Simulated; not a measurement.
# CoF2H2, r2SCAN with spin-orbit coupling: a self-consistent calculation at fixed positions

Program: an electronic-structure code (development build), plane waves with its own PAW datasets. The cell is a known structure type with other elements put in, at an estimated volume. It was generated, and needn't be a real material.

## Input

Lengths are in Å, energies in eV and positions fractional. Keys for the starting density, mixing and convergence are left out.

```yaml
crystal:
  lattice:
    - [3.321138, 0.0, 0.0]
    - [-1.660569, 2.876193, 0.0]
    - [0.0, 0.0, 4.850363]
  atoms:
    - { symbol: Co, position: [0.0, 0.0, 0.0], spin: 3, spin_axis: [1.0, 0.0, 0.0] }
    - { symbol: F, position: [0.3333, 0.6667, 0.2246] }
    - { symbol: F, position: [0.6667, 0.3333, 0.7754] }
    - { symbol: H, position: [0.3333, 0.6667, 0.429] }
    - { symbol: H, position: [0.6667, 0.3333, 0.571] }
kpoints:
  mp_grid: { grid: [6, 6, 4], shift: [0.0, 0.0, 0.0] }
magnetization:
  noncollinear: true
  spin_orbit: true
scf:
  occupations: { method: fermi_dirac }
hamiltonian:
  pseudopotentials: { kind: paw_fr }
  xc: r2scan
basis:
  ecutwfc: 500
```

## Result

- Free energy: -6777.3570 eV per cell, -1355.4714 eV per atom (its zero depends on the PAW datasets)
- Energy extrapolated to zero smearing: -6777.3526 eV per cell
- Valence electrons: 33
- k-points at the start of the run: 76
- Spin: spinor wavefunctions
- Total spin moment of the cell: about (1.9, 0.0, 0.0) μB

Electrons near each atom are the smooth valence density's integral over a sphere (radii in Å: Co 1.39, F 0.96, H 0.66). The spheres may overlap, only waves up to 11 Å⁻¹ are summed, and the values aren't ionic charges. The spin moments are the program's own, under a smooth weight round each atom that overlaps its neighbours', so an atom can show some of a neighbour's spin and they needn't add up to the total.

| Atom | Electrons | Spin moment (x, y, z), μB |
|---|---|---|
| Co 1 | 16.22 | 1.85, 0.00, 0.00 |
| F 2 | 6.84 | 0.11, 0.00, 0.00 |
| F 3 | 6.84 | 0.11, 0.00, 0.00 |
| H 4 | 0.96 | -0.01, 0.00, 0.00 |
| H 5 | 0.96 | -0.01, 0.00, 0.00 |

Long-wave Fourier components of the smooth valence density, as its integral over the cell times exp(-iG·r), in electrons:

| h k l | d, Å | Re | Im |
|---|---|---|---|
| 0 0 1 | 4.850 | 15.6 | 0.00 |
| 0 1 0 | 2.876 | 6.68 | 0.00 |
| 1 0 0 | 2.876 | 6.68 | 0.00 |
| 1 -1 0 | 2.876 | 6.68 | 0.00 |
| 0 1 1 | 2.474 | 19.5 | 0.00 |
| 0 1 -1 | 2.474 | 2.49 | 0.00 |
| 1 0 1 | 2.474 | 2.49 | 0.00 |
| 1 0 -1 | 2.474 | 19.5 | 0.00 |
| 1 -1 1 | 2.474 | 19.5 | 0.00 |
| 1 -1 -1 | 2.474 | 2.49 | 0.00 |
| 0 0 2 | 2.425 | 2.66 | 0.00 |
| 0 1 2 | 1.854 | 14.0 | 0.00 |
| 0 1 -2 | 1.854 | 10.9 | 0.00 |
| 1 0 2 | 1.854 | 10.9 | 0.00 |

This state isn't known to be the ground state.
